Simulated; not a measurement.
# Ag2Se2K2, r2SCAN: a self-consistent calculation at fixed positions

Program: an electronic-structure code (development build), plane waves with its own PAW datasets. The cell is a slab in vacuum. It was generated, and needn't be a real material.

## Input

Lengths are in Å, energies in eV and positions fractional. Keys for the starting density, mixing and convergence are left out.

```yaml
crystal:
  lattice:
    - [4.323444, 0.0, 0.0]
    - [-0.30699, 7.422151, 0.0]
    - [0.0, 0.0, 19.48007084]
  atoms:
    - { symbol: Ag, position: [0.050745, 0.992912, 0.55045877] }
    - { symbol: Ag, position: [0.516497, 0.01218, 0.44711655] }
    - { symbol: Se, position: [0.557526, 0.271, 0.56365662] }
    - { symbol: Se, position: [0.993891, 0.787293, 0.45363364] }
    - { symbol: K, position: [0.523048, 0.686748, 0.55606344] }
    - { symbol: K, position: [0.961671, 0.331092, 0.43634338] }
kpoints:
  mp_grid: { grid: [4, 3, 1], shift: [0.5, 0.5, 0.0] }
magnetization:
  spin_polarized: false
scf:
  occupations: { method: fermi_dirac }
  lower_state_search: "off"
hamiltonian:
  pseudopotentials: { kind: paw }
  xc: r2scan
efield:
  axis: 3
  dipole_correction: true
  amplitude: -0.195
basis:
  ecutwfc: 500
```

## Result

- Free energy: -29251.1554 eV per cell, -4875.1926 eV per atom (its zero depends on the PAW datasets)
- Energy extrapolated to zero smearing: -29251.1550 eV per cell
- Valence electrons: 88
- k-points at the start of the run: 6
- Spin: not polarised

Electrons near each atom are the smooth valence density's integral over a sphere (radii in Å: Ag 1.40, Se 1.40, K 1.40). The spheres may overlap, only waves up to 11 Å⁻¹ are summed, and the values aren't ionic charges.

| Atom | Electrons |
|---|---|
| Ag 1 | 18.05 |
| Ag 2 | 17.99 |
| Se 3 | 14.91 |
| Se 4 | 15.12 |
| K 5 | 7.91 |
| K 6 | 7.85 |

Long-wave Fourier components of the smooth valence density, as the integral over the cell of the density times exp(-iG·r), in electrons:

| h k l | d, Å | Re | Im |
|---|---|---|---|
| 0 0 1 | 19.480 | -81.8 | 1.06 |
| 0 0 2 | 9.740 | 64.9 | -1.67 |
| 0 1 0 | 7.422 | 29.9 | -0.52 |
| 0 1 1 | 6.936 | -23.8 | -1.79 |
| 0 1 -1 | 6.936 | -32.6 | 1.44 |
| 0 0 3 | 6.493 | -40.9 | 1.57 |
| 0 1 2 | 5.904 | 15.6 | 4.95 |
| 0 1 -2 | 5.904 | 31.7 | -0.93 |
| 0 1 3 | 4.887 | -6.47 | -8.08 |
| 0 1 -3 | 4.887 | -27.2 | -0.55 |
| 0 0 4 | 4.870 | 14.8 | -0.78 |
| 1 0 0 | 4.320 | -0.01 | 4.43 |
| 1 0 1 | 4.217 | 0.21 | -7.66 |
| 1 0 -1 | 4.217 | -1.03 | -0.29 |

This state isn't known to be the ground state.
